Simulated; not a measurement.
# PdCu2Ca2, r2SCAN with spin-orbit coupling: a self-consistent calculation at fixed positions

Program: an electronic-structure code (development build), plane waves with its own PAW datasets. The cell is a known structure type with other elements put in, at an estimated volume. It was generated, and needn't be a real material.

## Input

Lengths are in Å, energies in eV and positions fractional. Keys for the starting density, mixing and convergence are left out.

```yaml
crystal:
  lattice:
    - [-2.645053, 2.658152, 0.0]
    - [2.645053, 0.0, 6.382464]
    - [2.645053, 2.658152, 0.0]
  atoms:
    - { symbol: Pd, position: [0.5, 0.0, 0.5] }
    - { symbol: Cu, position: [0.25, 0.5, 0.25] }
    - { symbol: Cu, position: [0.75, 0.5, 0.75] }
    - { symbol: Ca, position: [0.1428, 0.2856, 0.8572] }
    - { symbol: Ca, position: [0.8572, 0.7144, 0.1428] }
kpoints:
  mp_grid: { grid: [5, 3, 5], shift: [0.0, 0.5, 0.0] }
magnetization:
  noncollinear: true
  spin_orbit: true
scf:
  occupations: { method: fermi_dirac, width: 0.0123 }
hamiltonian:
  pseudopotentials: { kind: paw_fr }
  xc: r2scan
basis:
  ecutwfc: 500
```

## Result

- Free energy: -23874.7258 eV per cell, -4774.9452 eV per atom (its zero depends on the PAW datasets)
- Energy extrapolated to zero smearing: -23874.7246 eV per cell
- Valence electrons: 76
- k-points at the start of the run: 24
- Spin: spinor wavefunctions, with every site's spin moment under 0.01 μB

Electrons near each atom are the smooth valence density's integral over a sphere (radii in Å: Pd 1.40, Cu 1.40, Ca 1.40). The spheres may overlap, only waves up to 11 Å⁻¹ are summed, and the values aren't ionic charges.

| Atom | Electrons |
|---|---|
| Pd 1 | 17.19 |
| Cu 2 | 19.07 |
| Cu 3 | 19.07 |
| Ca 4 | 9.00 |
| Ca 5 | 9.00 |

Long-wave Fourier components of the smooth valence density, as its integral over the cell times exp(-iG·r), in electrons:

| h k l | d, Å | Re | Im |
|---|---|---|---|
| 0 1 0 | 6.383 | -23.1 | 0.00 |
| 0 0 1 | 3.598 | -5.26 | 0.00 |
| 0 1 1 | 3.598 | -5.26 | 0.00 |
| 1 0 0 | 3.598 | -5.26 | 0.00 |
| 1 -1 0 | 3.598 | -5.26 | 0.00 |
| 0 2 0 | 3.191 | 31.7 | 0.00 |
| 0 1 -1 | 2.813 | -20.7 | 0.00 |
| 0 2 1 | 2.813 | -20.7 | 0.00 |
| 1 1 0 | 2.813 | -20.7 | 0.00 |
| 1 -2 0 | 2.813 | -20.7 | 0.00 |
| 1 0 1 | 2.658 | -6.80 | 0.00 |
| 1 -1 -1 | 2.645 | -6.79 | 0.00 |
| 1 1 1 | 2.454 | 33.8 | 0.00 |
| 1 -1 1 | 2.454 | 33.8 | 0.00 |

This state isn't known to be the ground state.
